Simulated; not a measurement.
# Ge2SRe2, PBEsol with spin-orbit coupling: a self-consistent calculation at fixed positions

Program: an electronic-structure code (development build), plane waves with its own PAW datasets. The cell is a known structure type with other elements put in, then strained and with its atoms displaced. It was generated, and needn't be a real material.

## Input

Lengths are in Å, energies in eV and positions fractional. Keys for the starting density, mixing and convergence are left out.

```yaml
crystal:
  lattice:
    - [1.921989, 3.350381, 0.00752]
    - [-2.018502, 3.406103, 0.005014]
    - [0.004332, 0.012511, 6.730781]
  atoms:
    - { symbol: Ge, position: [0.325197, 0.332281, 0.292101] }
    - { symbol: Ge, position: [0.670842, 0.667255, 0.71501] }
    - { symbol: S, position: [0.991977, 0.004667, 0.998841] }
    - { symbol: Re, position: [0.330735, 0.317581, 0.641346], spin: 2, spin_axis: [0.00064, 0.00186, 1.0] }
    - { symbol: Re, position: [0.677714, 0.651574, 0.356327], spin: 2, spin_axis: [0.00064, 0.00186, 1.0] }
kpoints:
  mp_grid: { grid: [5, 5, 3], shift: [0.0, 0.0, 0.0] }
magnetization:
  noncollinear: true
  spin_orbit: true
scf:
  occupations: { method: fermi_dirac }
hamiltonian:
  pseudopotentials: { kind: paw_fr }
  xc: pbesol
basis:
  ecutwfc: 420
```

## Result

- Free energy: -30913.5327 eV per cell, -6182.7065 eV per atom (its zero depends on the PAW datasets)
- Energy extrapolated to zero smearing: -30913.4859 eV per cell
- Valence electrons: 64
- k-points at the start of the run: 75
- Spin: spinor wavefunctions, with every site's spin moment under 0.01 μB

Electrons near each atom are the smooth valence density's integral over a sphere (radii in Å: Ge 1.40, S 1.32, Re 1.40). The spheres may overlap, only waves up to 11 Å⁻¹ are summed, and the values aren't ionic charges.

| Atom | Electrons |
|---|---|
| Ge 1 | 14.01 |
| Ge 2 | 13.89 |
| S 3 | 4.97 |
| Re 4 | 13.98 |
| Re 5 | 13.98 |

Long-wave Fourier components of the smooth valence density, as its integral over the cell times exp(-iG·r), in electrons:

| h k l | d, Å | Re | Im |
|---|---|---|---|
| 0 0 1 | 6.731 | -17.5 | 0.05 |
| 0 1 0 | 3.446 | -16.6 | -1.03 |
| 1 1 0 | 3.377 | -18.0 | -0.78 |
| 0 0 2 | 3.365 | -19.0 | 0.80 |
| 1 0 0 | 3.361 | -15.1 | 0.25 |
| 0 1 1 | 3.068 | 5.04 | 1.99 |
| 0 1 -1 | 3.066 | 15.5 | -0.20 |
| 1 1 1 | 3.023 | 15.8 | -0.49 |
| 1 1 -1 | 3.014 | 5.64 | 0.60 |
| 1 0 1 | 3.011 | 4.31 | -0.03 |
| 1 0 -1 | 3.004 | 14.8 | 0.99 |
| 0 1 2 | 2.409 | 6.67 | -1.68 |
| 0 1 -2 | 2.407 | 13.9 | 0.94 |
| 1 1 2 | 2.388 | 14.3 | 1.00 |

This state isn't known to be the ground state.
